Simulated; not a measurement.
# B3Pt6Nd3, r2SCAN: a self-consistent calculation at fixed positions

Program: an electronic-structure code (development build), plane waves with its own PAW datasets. The cell is disordered. It was generated, and needn't be a real material.

## Input

Lengths are in Å, energies in eV and positions fractional. Keys for the starting density, mixing and convergence are left out.

```yaml
crystal:
  lattice:
    - [6.687658, -0.098031, -0.188181]
    - [-0.391103, 5.151401, 0.863842]
    - [0.282709, 0.629221, 6.017822]
  atoms:
    - { symbol: B, position: [0.118459, 0.786317, 0.506323] }
    - { symbol: B, position: [0.006206, 0.28512, 0.375069] }
    - { symbol: B, position: [0.601453, 0.931423, 0.691] }
    - { symbol: Pt, position: [0.361844, 0.124414, 0.973961] }
    - { symbol: Pt, position: [0.306402, 0.748231, 0.802693] }
    - { symbol: Pt, position: [0.075355, 0.387345, 0.74847] }
    - { symbol: Pt, position: [0.504211, 0.932771, 0.349687] }
    - { symbol: Pt, position: [0.923258, 0.97595, 0.682558] }
    - { symbol: Pt, position: [0.269323, 0.559384, 0.316024] }
    - { symbol: Nd, position: [0.900901, 0.949196, 0.157976] }
    - { symbol: Nd, position: [0.708407, 0.49611, 0.933978] }
    - { symbol: Nd, position: [0.652856, 0.407681, 0.455688] }
kpoints:
  mp_grid: { grid: [3, 4, 3], shift: [0.0, 0.5, 0.0] }
magnetization:
  spin_polarized: false
scf:
  occupations: { method: fermi_dirac }
  lower_state_search: standard
hamiltonian:
  pseudopotentials: { kind: paw }
  xc: r2scan
basis:
  ecutwfc: 500
```

## Result

- Free energy: -97718.6220 eV per cell, -8143.2185 eV per atom (its zero depends on the PAW datasets)
- Energy extrapolated to zero smearing: -97718.1233 eV per cell
- Valence electrons: 159
- k-points at the start of the run: 18
- Spin: not polarised

Electrons near each atom are the smooth valence density's integral over a sphere (radii in Å: B 1.15, Pt 1.40, Nd 1.40). The spheres may overlap, only waves up to 11 Å⁻¹ are summed, and the values aren't ionic charges.

| Atom | Electrons |
|---|---|
| B 1 | 2.96 |
| B 2 | 2.79 |
| B 3 | 2.96 |
| Pt 4 | 17.13 |
| Pt 5 | 17.33 |
| Pt 6 | 17.43 |
| Pt 7 | 17.37 |
| Pt 8 | 17.51 |
| Pt 9 | 17.25 |
| Nd 10 | 11.75 |
| Nd 11 | 11.81 |
| Nd 12 | 11.82 |

Long-wave Fourier components of the smooth valence density, as its integral over the cell times exp(-iG·r), in electrons:

| h k l | d, Å | Re | Im |
|---|---|---|---|
| 1 0 0 | 6.655 | -3.32 | -15.5 |
| 0 0 1 | 5.839 | -0.98 | 12.9 |
| 0 1 0 | 5.028 | 6.48 | 6.63 |
| 1 0 1 | 4.487 | 2.15 | 14.7 |
| 0 1 1 | 4.436 | 8.65 | -8.01 |
| 1 0 -1 | 4.298 | -6.15 | -28.8 |
| 1 -1 0 | 4.224 | -11.0 | 14.5 |
| 1 1 0 | 3.829 | 5.58 | 0.88 |
| 1 -1 -1 | 3.792 | 6.70 | -20.6 |
| 1 1 1 | 3.598 | 1.47 | -3.90 |
| 0 1 -1 | 3.391 | 0.76 | -4.03 |
| 2 0 0 | 3.328 | -1.35 | 15.0 |
| 1 -1 1 | 3.143 | 6.94 | -16.3 |
| 2 0 1 | 2.947 | -11.9 | 17.2 |

This state isn't known to be the ground state.
